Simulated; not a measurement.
# Ba2BiDyO6, PBE: a self-consistent calculation at fixed positions

Program: an electronic-structure code (development build), plane waves with its own PAW datasets. The cell is strained, with displaced atoms. It was generated, and needn't be a real material.

## Input

Lengths are in Å, energies in eV and positions fractional. Keys for the starting density, mixing and convergence are left out.

```yaml
crystal:
  lattice:
    - [0.049859, 4.228308, 4.348352]
    - [4.426632, -0.076389, 4.474599]
    - [4.258115, 4.186039, 0.092129]
  atoms:
    - { symbol: Ba, position: [0.249289, 0.268454, 0.239929] }
    - { symbol: Ba, position: [0.757105, 0.740431, 0.761437] }
    - { symbol: Bi, position: [0.999269, 0.993614, 0.007139] }
    - { symbol: Dy, position: [0.495108, 0.49862, 0.505003] }
    - { symbol: O, position: [0.742081, 0.252528, 0.256108] }
    - { symbol: O, position: [0.240442, 0.753772, 0.251789] }
    - { symbol: O, position: [0.23713, 0.765198, 0.759709] }
    - { symbol: O, position: [0.754471, 0.237455, 0.757515] }
    - { symbol: O, position: [0.243354, 0.242848, 0.756716] }
    - { symbol: O, position: [0.763868, 0.757427, 0.238838] }
kpoints:
  mp_grid: { grid: [4, 4, 4], shift: [0.0, 0.5, 0.0] }
magnetization:
  spin_polarized: true
scf:
  occupations: { method: cold, width: 0.0296 }
hamiltonian:
  pseudopotentials: { kind: paw }
  xc: pbe
basis:
  ecutwfc: 420
```

## Result

- Free energy: -38314.0552 eV per cell, -3831.4055 eV per atom (its zero depends on the PAW datasets)
- Energy extrapolated to zero smearing: -38314.0552 eV per cell
- Valence electrons: 91
- k-points at the start of the run: 32
- Spin: collinear
- Total spin moment of the cell: about 5.0 μB

Electrons near each atom are the smooth valence density's integral over a sphere (radii in Å: Ba 1.40, Bi 1.40, Dy 1.40, O 0.95). The spheres may overlap, only waves up to 11 Å⁻¹ are summed, and the values aren't ionic charges. The spin moments are the program's own, from other spheres that don't overlap.

| Atom | Electrons | Spin moment, μB |
|---|---|---|
| Ba 1 | 7.34 | 0.00 |
| Ba 2 | 7.34 | 0.00 |
| Bi 3 | 13.24 | -0.02 |
| Dy 4 | 18.12 | 4.87 |
| O 5 | 5.65 | 0.02 |
| O 6 | 5.70 | 0.01 |
| O 7 | 5.69 | 0.01 |
| O 8 | 5.68 | 0.02 |
| O 9 | 5.65 | 0.00 |
| O 10 | 5.67 | 0.00 |

Long-wave Fourier components of the smooth valence density, as its integral over the cell times exp(-iG·r), in electrons:

| h k l | d, Å | Re | Im |
|---|---|---|---|
| 0 1 0 | 5.116 | -4.63 | 0.31 |
| 1 1 1 | 4.995 | -3.93 | -0.15 |
| 1 0 0 | 4.924 | -3.30 | -0.44 |
| 0 0 1 | 4.859 | -3.21 | 0.01 |
| 1 1 0 | 4.361 | 25.3 | 2.45 |
| 0 1 1 | 4.312 | 25.3 | 1.21 |
| 1 0 1 | 4.244 | 25.2 | 0.06 |
| 1 2 1 | 3.146 | 19.2 | 1.32 |
| 1 -1 0 | 3.067 | 18.6 | -1.15 |
| 0 1 -1 | 3.052 | 18.4 | 0.56 |
| 2 1 1 | 3.031 | 18.4 | 0.26 |
| 1 0 -1 | 2.992 | 18.1 | 0.76 |
| 1 1 2 | 2.984 | 18.0 | -0.05 |
| 1 2 0 | 2.670 | -4.10 | 0.01 |

This state isn't known to be the ground state. An open f shell has many self-consistent states, and a run often ends in a higher one.
